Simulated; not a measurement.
# Mg3Sn3Sm3, r2SCAN: a self-consistent calculation at fixed positions

Program: an electronic-structure code (development build), plane waves with its own PAW datasets. The cell is a known structure type with other elements put in, at an estimated volume. It was generated, and needn't be a real material.

## Input

Lengths are in Å, energies in eV and positions fractional. Keys for the starting density, mixing and convergence are left out.

```yaml
crystal:
  lattice:
    - [3.794892, 6.572941, 0.0]
    - [-3.794892, 6.572941, 0.0]
    - [0.0, 0.0, 4.604702]
  atoms:
    - { symbol: Mg, position: [0.2444, 0.7556, 0.5] }
    - { symbol: Mg, position: [0.7556, 0.0, 0.5] }
    - { symbol: Mg, position: [0.0, 0.2444, 0.5] }
    - { symbol: Sn, position: [0.0, 0.0, 0.0] }
    - { symbol: Sn, position: [0.3333, 0.3334, 0.5] }
    - { symbol: Sn, position: [0.6667, 0.6666, 0.5] }
    - { symbol: Sm, position: [0.57582, 0.42418, 0.0] }
    - { symbol: Sm, position: [0.42418, 0.0, 0.0] }
    - { symbol: Sm, position: [0.0, 0.57582, 0.0] }
kpoints:
  mp_grid: { grid: [3, 3, 4], shift: [0.0, 0.0, 0.5] }
magnetization:
  spin_polarized: false
scf:
  occupations: { method: fermi_dirac, width: 0.0639 }
  lower_state_search: standard
hamiltonian:
  pseudopotentials: { kind: paw }
  xc: r2scan
basis:
  ecutwfc: 500
```

## Result

- Free energy: -48660.1498 eV per cell, -5406.6833 eV per atom (its zero depends on the PAW datasets)
- Energy extrapolated to zero smearing: -48660.0674 eV per cell
- Valence electrons: 120
- k-points at the start of the run: 18 (the crystal's symmetry wasn't imposed)
- Spin: not polarised

Electrons near each atom are the smooth valence density's integral over a sphere (radii in Å: Mg 1.40, Sn 1.40, Sm 1.40). The spheres may overlap, only waves up to 11 Å⁻¹ are summed, and the values aren't ionic charges.

| Atom | Electrons |
|---|---|
| Mg 1 | 8.96 |
| Mg 2 | 8.96 |
| Mg 3 | 8.96 |
| Sn 4 | 12.43 |
| Sn 5 | 12.48 |
| Sn 6 | 12.48 |
| Sm 7 | 13.72 |
| Sm 8 | 13.72 |
| Sm 9 | 13.72 |

Long-wave Fourier components of the smooth valence density, as the integral over the cell of the density times exp(-iG·r), in electrons:

| h k l | d, Å | Re | Im |
|---|---|---|---|
| 0 1 0 | 6.573 | -1.02 | 0.00 |
| 1 0 0 | 6.573 | -1.01 | 0.00 |
| 1 1 0 | 6.573 | -1.01 | 0.00 |
| 0 0 1 | 4.605 | -0.37 | 0.00 |
| 1 -1 0 | 3.795 | 9.72 | -3.29 |
| 1 2 0 | 3.795 | 9.72 | -3.29 |
| 2 1 0 | 3.795 | 9.72 | 3.29 |
| 0 1 1 | 3.771 | 3.07 | 0.00 |
| 0 1 -1 | 3.771 | 3.07 | 0.00 |
| 1 0 1 | 3.771 | 3.06 | 0.01 |
| 1 0 -1 | 3.771 | 3.06 | -0.01 |
| 1 1 1 | 3.771 | 3.06 | -0.01 |
| 1 1 -1 | 3.771 | 3.06 | 0.01 |
| 0 2 0 | 3.287 | 12.9 | 0.00 |

This state isn't known to be the ground state. Spin polarisation was switched off, and a magnetic state may lie much lower.
